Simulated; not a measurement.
# Ga2Ge2Li2, PBE0: a self-consistent calculation at fixed positions

Program: an electronic-structure code (development build), plane waves with its own PAW datasets. The cell matches entry 1534280 of the Crystallography Open Database, at 1.037 times its volume per atom.

## Input

Lengths are in Å, energies in eV and positions fractional. Keys for the starting density, mixing and convergence are left out.

```yaml
crystal:
  lattice:
    - [4.225903, 0.0, 0.0]
    - [-2.112952, 3.659744, 0.0]
    - [0.0, 0.0, 6.865701]
  atoms:
    - { symbol: Ga, position: [0.3333, 0.6667, 0.059] }
    - { symbol: Ga, position: [0.6666, 0.3333, 0.559] }
    - { symbol: Ge, position: [0.3333, 0.6667, 0.444] }
    - { symbol: Ge, position: [0.6666, 0.3333, 0.944] }
    - { symbol: Li, position: [0.0, 0.0, 0.247] }
    - { symbol: Li, position: [0.0, 0.0, 0.747] }
kpoints:
  mp_grid: { grid: [3, 3, 2], shift: [0, 0, 0] }
magnetization:
  spin_polarized: false
scf:
  occupations: { method: fermi_dirac }
hamiltonian:
  pseudopotentials: { kind: paw }
  xc: pbe0
basis:
  ecutwfc: 420
```

## Result

The hybrid ran on the mesh above. Its free energy and density were then corrected to a 5×5×3 mesh, by adding the change that a PBE run showed between the two meshes.

- Free energy: -16569.8619 eV per cell, -2761.6437 eV per atom (its zero depends on the PAW datasets)
- Valence electrons: 60
- k-points at the start of the run: 8
- Spin: not polarised

Electrons near each atom are the smooth valence density's integral over a sphere (radii in Å: Ga 1.40, Ge 1.40, Li 1.40). The spheres may overlap, only waves up to 11 Å⁻¹ are summed, and the values aren't ionic charges.

| Atom | Electrons |
|---|---|
| Ga 1 | 12.15 |
| Ga 2 | 12.15 |
| Ge 3 | 13.09 |
| Ge 4 | 13.09 |
| Li 5 | 2.64 |
| Li 6 | 2.64 |

Long-wave Fourier components of the smooth valence density, as its integral over the cell times exp(-iG·r), in electrons:

| h k l | d, Å | Re | Im |
|---|---|---|---|
| 0 1 0 | 3.660 | -16.8 | 0.00 |
| 1 -1 0 | 3.660 | -16.8 | -0.01 |
| 1 0 0 | 3.660 | -16.8 | -0.01 |
| 0 0 2 | 3.433 | 26.3 | 0.22 |
| 0 1 1 | 3.230 | 12.0 | -1.20 |
| 0 1 -1 | 3.230 | -12.0 | -1.20 |
| 1 0 1 | 3.230 | -12.0 | 1.20 |
| 1 0 -1 | 3.230 | 12.0 | 1.20 |
| 1 -1 1 | 3.230 | 12.0 | -1.20 |
| 1 -1 -1 | 3.230 | -12.0 | -1.20 |
| 0 1 2 | 2.504 | -15.8 | -0.19 |
| 0 1 -2 | 2.504 | -15.8 | 0.19 |
| 1 0 2 | 2.504 | -15.9 | -0.19 |
| 1 0 -2 | 2.504 | -15.9 | 0.19 |

This state isn't known to be the ground state.
